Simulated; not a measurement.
# Ta4As4, r2SCAN with spin-orbit coupling: a self-consistent calculation at fixed positions

Program: an electronic-structure code (development build), plane waves with its own PAW datasets. The cell is a crystal's, with a point defect. It was generated, and needn't be a real material.

## Input

Lengths are in Å, energies in eV and positions fractional. Keys for the starting density, mixing and convergence are left out.

```yaml
crystal:
  lattice:
    - [0.009868, -0.064536, 3.419204]
    - [4.804344, -4.700325, 1.815878]
    - [5.117548, 5.023397, -1.787688]
  atoms:
    - { symbol: Ta, position: [0.003825, 0.998727, 0.00143] }
    - { symbol: As, position: [0.279899, 0.766302, 0.336464] }
    - { symbol: As, position: [0.076925, 0.674757, 0.774694] }
    - { symbol: As, position: [0.736046, 0.240856, 0.680796] }
    - { symbol: As, position: [0.931695, 0.347531, 0.224668] }
    - { symbol: Ta, position: [0.400413, 0.921053, 0.672467] }
    - { symbol: Ta, position: [0.319314, 0.32417, 0.960792] }
    - { symbol: Ta, position: [0.598319, 0.102073, 0.341885] }
kpoints:
  mp_grid: { grid: [6, 3, 3], shift: [0.0, 0.0, 0.5] }
magnetization:
  noncollinear: true
  spin_orbit: true
scf:
  occupations: { method: cold, width: 0.0139 }
hamiltonian:
  pseudopotentials: { kind: paw_fr }
  xc: r2scan
basis:
  ecutwfc: 500
```

## Result

- Free energy: -59129.8009 eV per cell, -7391.2251 eV per atom (its zero depends on the PAW datasets)
- Energy extrapolated to zero smearing: -59129.8009 eV per cell
- Valence electrons: 112
- k-points at the start of the run: 28
- Spin: spinor wavefunctions, with every site's spin moment under 0.01 μB

Electrons near each atom are the smooth valence density's integral over a sphere (radii in Å: Ta 1.40, As 1.40). The spheres may overlap, only waves up to 11 Å⁻¹ are summed, and the values aren't ionic charges.

| Atom | Electrons |
|---|---|
| Ta 1 | 11.23 |
| As 2 | 14.02 |
| As 3 | 14.40 |
| As 4 | 14.33 |
| As 5 | 14.53 |
| Ta 6 | 11.34 |
| Ta 7 | 11.35 |
| Ta 8 | 11.27 |

Long-wave Fourier components of the smooth valence density, as its integral over the cell times exp(-iG·r), in electrons:

| h k l | d, Å | Re | Im |
|---|---|---|---|
| 0 0 1 | 7.148 | 2.22 | 3.92 |
| 0 1 0 | 6.690 | 13.0 | -10.2 |
| 0 1 1 | 4.953 | -11.9 | -7.71 |
| 0 1 -1 | 4.819 | 0.33 | -9.37 |
| 0 0 2 | 3.574 | -26.4 | 5.51 |
| 0 2 0 | 3.345 | -22.2 | 7.26 |
| 1 1 -1 | 3.260 | 10.2 | 4.75 |
| 1 1 0 | 3.238 | 16.1 | 4.48 |
| 1 0 -1 | 3.223 | 14.9 | -5.34 |
| 0 1 2 | 3.189 | -5.30 | -5.26 |
| 1 0 0 | 3.183 | 8.45 | -6.86 |
| 0 1 -2 | 3.117 | 20.9 | -3.93 |
| 0 2 1 | 3.062 | 16.8 | 3.13 |
| 0 2 -1 | 2.998 | -1.00 | 7.93 |

This state isn't known to be the ground state.
